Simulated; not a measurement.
# SiNi2, a composed functional: a self-consistent calculation at fixed positions

Program: an electronic-structure code (development build), plane waves with its own PAW datasets. The cell is a known structure type with other elements put in, then strained and with its atoms displaced. It was generated, and needn't be a real material.

## Input

Lengths are in Å, energies in eV and positions fractional. Keys for the starting density, mixing and convergence are left out.

```yaml
crystal:
  lattice:
    - [3.176424, -0.012718, 0.029346]
    - [-1.599226, 2.775809, -0.001567]
    - [0.046008, 0.023725, 5.106111]
  atoms:
    - { symbol: Si, position: [0.04286, 0.016005, 0.005986] }
    - { symbol: Ni, position: [0.359416, 0.664371, 0.241574] }
    - { symbol: Ni, position: [0.675748, 0.349947, 0.733663] }
kpoints:
  mp_grid: { grid: [4, 4, 2], shift: [0, 0, 0] }
magnetization:
  spin_polarized: false
scf:
  occupations: { method: fermi_dirac }
hamiltonian:
  pseudopotentials: { kind: paw }
  xc: { exchange: pbe, correlation: pbe, exx: { coeff: 0.319 } }
basis:
  ecutwfc: 420
```

## Result

The hybrid ran on the mesh above. Its free energy and density were then corrected to a 7×6×4 mesh, by adding the change that a PBE run showed between the two meshes.

- Free energy: -12310.5483 eV per cell, -4103.5161 eV per atom (its zero depends on the PAW datasets)
- Valence electrons: 40
- k-points at the start of the run: 20
- Spin: not polarised

Electrons near each atom are the smooth valence density's integral over a sphere (radii in Å: Si 1.40, Ni 1.38). The spheres may overlap, only waves up to 11 Å⁻¹ are summed, and the values aren't ionic charges.

| Atom | Electrons |
|---|---|
| Si 1 | 3.90 |
| Ni 2 | 17.86 |
| Ni 3 | 17.66 |

Long-wave Fourier components of the smooth valence density, as its integral over the cell times exp(-iG·r), in electrons:

| h k l | d, Å | Re | Im |
|---|---|---|---|
| 0 0 1 | 5.105 | 1.79 | -0.15 |
| 0 1 0 | 2.769 | -13.6 | 0.56 |
| 1 -1 0 | 2.765 | -9.62 | 0.54 |
| 1 0 0 | 2.745 | -13.4 | 1.34 |
| 0 0 2 | 2.553 | -24.2 | -3.95 |
| 0 1 1 | 2.444 | 21.0 | 0.62 |
| 1 -1 1 | 2.443 | 23.0 | 0.19 |
| 1 0 1 | 2.439 | -19.8 | 0.48 |
| 0 1 -1 | 2.425 | -19.5 | 2.43 |
| 1 -1 -1 | 2.420 | -21.4 | 3.10 |
| 1 0 -1 | 2.398 | 20.4 | -3.92 |
| 1 0 2 | 1.889 | 11.6 | 0.53 |
| 1 -1 2 | 1.886 | 7.12 | 0.67 |
| 0 1 2 | 1.886 | 10.2 | 1.15 |

This state isn't known to be the ground state.
